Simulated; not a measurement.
# F12Bi2Nb2, PBEsol: a self-consistent calculation at fixed positions

Program: an electronic-structure code (development build), plane waves with its own PAW datasets. The cell is a known structure type with other elements put in, then strained and with its atoms displaced. It was generated, and needn't be a real material.

## Input

Lengths are in Å, energies in eV and positions fractional. Keys for the starting density, mixing and convergence are left out.

```yaml
crystal:
  lattice:
    - [5.252107, -0.012517, -0.045585]
    - [-0.012517, 5.20855, -0.005279]
    - [-0.088443, -0.010242, 10.196288]
  atoms:
    - { symbol: F, position: [0.250651, 0.15885, 0.104755] }
    - { symbol: F, position: [0.107161, 0.751175, 0.873395] }
    - { symbol: F, position: [0.715542, 0.87391, 0.089778] }
    - { symbol: F, position: [0.84236, 0.273507, 0.882266] }
    - { symbol: F, position: [0.718907, 0.099084, 0.623174] }
    - { symbol: F, position: [0.877675, 0.7346, 0.384056] }
    - { symbol: F, position: [0.261953, 0.845378, 0.61771] }
    - { symbol: F, position: [0.144899, 0.307238, 0.387808] }
    - { symbol: F, position: [0.262686, 0.678769, 0.226803] }
    - { symbol: F, position: [0.696897, 0.729629, 0.757588] }
    - { symbol: F, position: [0.757894, 0.329126, 0.237579] }
    - { symbol: F, position: [0.28419, 0.285614, 0.761516] }
    - { symbol: Bi, position: [0.495397, 0.46446, 0.000433] }
    - { symbol: Bi, position: [0.518921, 0.473713, 0.495492] }
    - { symbol: Nb, position: [0.025679, 0.026227, 0.260121] }
    - { symbol: Nb, position: [0.006065, 0.983108, 0.731819] }
kpoints:
  mp_grid: { grid: [4, 4, 2], shift: [0.0, 0.0, 0.5] }
magnetization:
  spin_polarized: false
scf:
  occupations: { method: cold, width: 0.0226 }
  lower_state_search: "off"
hamiltonian:
  pseudopotentials: { kind: paw }
  xc: pbesol
basis:
  ecutwfc: 420
```

## Result

- Free energy: -43080.8103 eV per cell, -2692.5506 eV per atom (its zero depends on the PAW datasets)
- Energy extrapolated to zero smearing: -43080.8108 eV per cell
- Valence electrons: 140
- k-points at the start of the run: 16
- Spin: not polarised

Electrons near each atom are the smooth valence density's integral over a sphere (radii in Å: F 0.96, Bi 1.40, Nb 1.40). The spheres may overlap, only waves up to 11 Å⁻¹ are summed, and the values aren't ionic charges.

| Atom | Electrons |
|---|---|
| F 1 | 6.66 |
| F 2 | 6.67 |
| F 3 | 6.59 |
| F 4 | 6.62 |
| F 5 | 6.68 |
| F 6 | 6.63 |
| F 7 | 6.68 |
| F 8 | 6.66 |
| F 9 | 6.61 |
| F 10 | 6.64 |
| F 11 | 6.62 |
| F 12 | 6.62 |
| Bi 13 | 12.30 |
| Bi 14 | 12.46 |
| Nb 15 | 11.00 |
| Nb 16 | 11.48 |

Long-wave Fourier components of the smooth valence density, as its integral over the cell times exp(-iG·r), in electrons:

| h k l | d, Å | Re | Im |
|---|---|---|---|
| 0 0 1 | 10.195 | 1.06 | 1.61 |
| 1 0 0 | 5.252 | 6.99 | -0.42 |
| 0 1 0 | 5.208 | 1.96 | -3.40 |
| 0 0 2 | 5.098 | -14.6 | -0.93 |
| 1 0 -1 | 4.702 | 0.52 | 3.12 |
| 0 1 -1 | 4.642 | 3.72 | -9.03 |
| 1 0 1 | 4.636 | -4.53 | -2.84 |
| 0 1 1 | 4.634 | -4.69 | 4.25 |
| 1 -1 0 | 3.707 | 31.6 | -2.68 |
| 1 0 -2 | 3.690 | -28.1 | -13.9 |
| 1 1 0 | 3.689 | 28.7 | 4.17 |
| 0 1 -2 | 3.647 | -24.8 | 15.8 |
| 0 1 2 | 3.639 | -22.0 | -22.1 |
| 1 0 2 | 3.626 | -31.3 | 20.3 |

This state isn't known to be the ground state.
